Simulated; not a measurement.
# Ni4Sb4Se4, a composed functional: a self-consistent calculation at fixed positions

Program: an electronic-structure code (development build), plane waves with its own PAW datasets. The cell is strained, with displaced atoms. It was generated, and needn't be a real material.

## Input

Lengths are in Å, energies in eV and positions fractional. Keys for the starting density, mixing and convergence are left out.

```yaml
crystal:
  lattice:
    - [6.159072, -0.039736, -0.12961]
    - [-0.039736, 6.174449, 0.011487]
    - [-0.12961, 0.011487, 6.010117]
  atoms:
    - { symbol: Ni, position: [0.9842, 0.972001, 0.008233] }
    - { symbol: Ni, position: [0.486368, 0.013032, 0.498077] }
    - { symbol: Ni, position: [0.517008, 0.504937, 0.007852] }
    - { symbol: Ni, position: [0.01381, 0.494223, 0.516491] }
    - { symbol: Sb, position: [0.635757, 0.634527, 0.633317] }
    - { symbol: Sb, position: [0.875225, 0.37761, 0.128241] }
    - { symbol: Sb, position: [0.132744, 0.868408, 0.369815] }
    - { symbol: Sb, position: [0.384162, 0.118575, 0.872509] }
    - { symbol: Se, position: [0.380526, 0.370392, 0.372403] }
    - { symbol: Se, position: [0.160645, 0.62396, 0.853709] }
    - { symbol: Se, position: [0.887329, 0.115303, 0.620627] }
    - { symbol: Se, position: [0.643069, 0.888738, 0.142575] }
kpoints:
  mp_grid: { grid: [3, 3, 3], shift: [0.5, 0.0, 0.0] }
magnetization:
  spin_polarized: false
scf:
  occupations: { method: fermi_dirac }
  lower_state_search: "off"
hamiltonian:
  pseudopotentials: { kind: paw }
  xc: { exchange: r2scan, correlation: pbesol }
basis:
  ecutwfc: 500
```

## Result

- Free energy: -71371.8715 eV per cell, -5947.6560 eV per atom (its zero depends on the PAW datasets)
- Energy extrapolated to zero smearing: -71371.7793 eV per cell
- Valence electrons: 196
- k-points at the start of the run: 14
- Spin: not polarised

Electrons near each atom are the smooth valence density's integral over a sphere (radii in Å: Ni 1.38, Sb 1.40, Se 1.40). The spheres may overlap, only waves up to 11 Å⁻¹ are summed, and the values aren't ionic charges.

| Atom | Electrons |
|---|---|
| Ni 1 | 17.81 |
| Ni 2 | 17.93 |
| Ni 3 | 17.86 |
| Ni 4 | 17.85 |
| Sb 5 | 13.09 |
| Sb 6 | 13.08 |
| Sb 7 | 13.19 |
| Sb 8 | 13.09 |
| Se 9 | 15.14 |
| Se 10 | 15.16 |
| Se 11 | 15.14 |
| Se 12 | 15.19 |

Long-wave Fourier components of the smooth valence density, as its integral over the cell times exp(-iG·r), in electrons:

| h k l | d, Å | Re | Im |
|---|---|---|---|
| 0 1 0 | 6.174 | 1.76 | 2.25 |
| 1 0 0 | 6.154 | -1.16 | -0.15 |
| 0 0 1 | 6.006 | -2.22 | -0.26 |
| 1 0 -1 | 4.393 | -5.43 | 1.48 |
| 1 -1 0 | 4.387 | 0.60 | 2.35 |
| 1 1 0 | 4.331 | 0.81 | 8.66 |
| 0 1 1 | 4.312 | -2.38 | 3.51 |
| 0 1 -1 | 4.298 | 1.15 | 9.88 |
| 1 0 1 | 4.210 | 1.66 | 10.4 |
| 1 -1 -1 | 3.599 | 30.2 | 4.56 |
| 1 1 -1 | 3.560 | 28.9 | 0.20 |
| 1 -1 1 | 3.489 | 26.0 | -5.92 |
| 1 1 1 | 3.468 | 31.4 | 2.92 |
| 0 2 0 | 3.087 | 56.3 | 2.64 |

This state isn't known to be the ground state.
